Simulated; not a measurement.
# Cl8Ag2Au2, a composed functional: a self-consistent calculation at fixed positions

Program: an electronic-structure code (development build), plane waves with its own PAW datasets. The cell is disordered. It was generated, and needn't be a real material.

## Input

Lengths are in Å, energies in eV and positions fractional. Keys for the starting density, mixing and convergence are left out.

```yaml
crystal:
  lattice:
    - [5.862456, 1.254064, 1.154486]
    - [-0.286469, 8.265315, -0.56567]
    - [-3.675085, -0.976627, 5.421838]
  atoms:
    - { symbol: Cl, position: [0.866219, 0.351071, 0.365137] }
    - { symbol: Cl, position: [0.63894, 0.455774, 0.817402] }
    - { symbol: Cl, position: [0.46807, 0.721863, 0.067524] }
    - { symbol: Cl, position: [0.250412, 0.300117, 0.759736] }
    - { symbol: Cl, position: [0.278422, 0.359401, 0.295097] }
    - { symbol: Cl, position: [0.037555, 0.022135, 0.71795] }
    - { symbol: Cl, position: [0.575545, 0.611324, 0.463334] }
    - { symbol: Cl, position: [0.989112, 0.081073, 0.117355] }
    - { symbol: Ag, position: [0.133807, 0.655133, 0.582745] }
    - { symbol: Ag, position: [0.545966, 0.953876, 0.721383] }
    - { symbol: Au, position: [0.974884, 0.716726, 0.061808] }
    - { symbol: Au, position: [0.612074, 0.054781, 0.289554] }
kpoints:
  mp_grid: { grid: [3, 3, 3], shift: [0.5, 0.0, 0.5] }
magnetization:
  spin_polarized: false
scf:
  occupations: { method: fermi_dirac, width: 0.0107 }
  lower_state_search: "off"
hamiltonian:
  pseudopotentials: { kind: paw }
  xc: { exchange: { pbe: 0.18, rpbe: 0.82 }, correlation: pbe }
basis:
  ecutwfc: 420
```

## Result

- Free energy: -50170.8893 eV per cell, -4180.9074 eV per atom (its zero depends on the PAW datasets)
- Energy extrapolated to zero smearing: -50170.8865 eV per cell
- Valence electrons: 132
- k-points at the start of the run: 14
- Spin: not polarised

Electrons near each atom are the smooth valence density's integral over a sphere (radii in Å: Cl 1.28, Ag 1.40, Au 1.40). The spheres may overlap, only waves up to 11 Å⁻¹ are summed, and the values aren't ionic charges.

| Atom | Electrons |
|---|---|
| Cl 1 | 6.00 |
| Cl 2 | 5.99 |
| Cl 3 | 6.05 |
| Cl 4 | 6.00 |
| Cl 5 | 6.04 |
| Cl 6 | 6.05 |
| Cl 7 | 6.02 |
| Cl 8 | 6.02 |
| Ag 9 | 17.69 |
| Ag 10 | 17.68 |
| Au 11 | 17.47 |
| Au 12 | 17.46 |

Long-wave Fourier components of the smooth valence density, as its integral over the cell times exp(-iG·r), in electrons:

| h k l | d, Å | Re | Im |
|---|---|---|---|
| 0 1 0 | 8.113 | 9.91 | 19.5 |
| 0 0 1 | 5.992 | -6.22 | 1.84 |
| 1 0 0 | 5.549 | -1.49 | 3.23 |
| 1 0 -1 | 5.211 | -3.41 | 11.0 |
| 0 1 -1 | 5.156 | 14.2 | 5.75 |
| 1 1 -1 | 4.854 | -8.81 | -0.93 |
| 1 1 0 | 4.793 | -14.5 | 26.7 |
| 0 1 1 | 4.542 | -4.43 | 5.90 |
| 1 -1 0 | 4.393 | -22.5 | 5.08 |
| 0 2 0 | 4.056 | 6.15 | -17.6 |
| 1 -1 -1 | 4.029 | 16.1 | -11.9 |
| 0 2 -1 | 3.586 | -0.91 | -4.53 |
| 1 2 -1 | 3.570 | -7.54 | 6.02 |
| 1 0 1 | 3.454 | 19.2 | 2.27 |

This state isn't known to be the ground state.
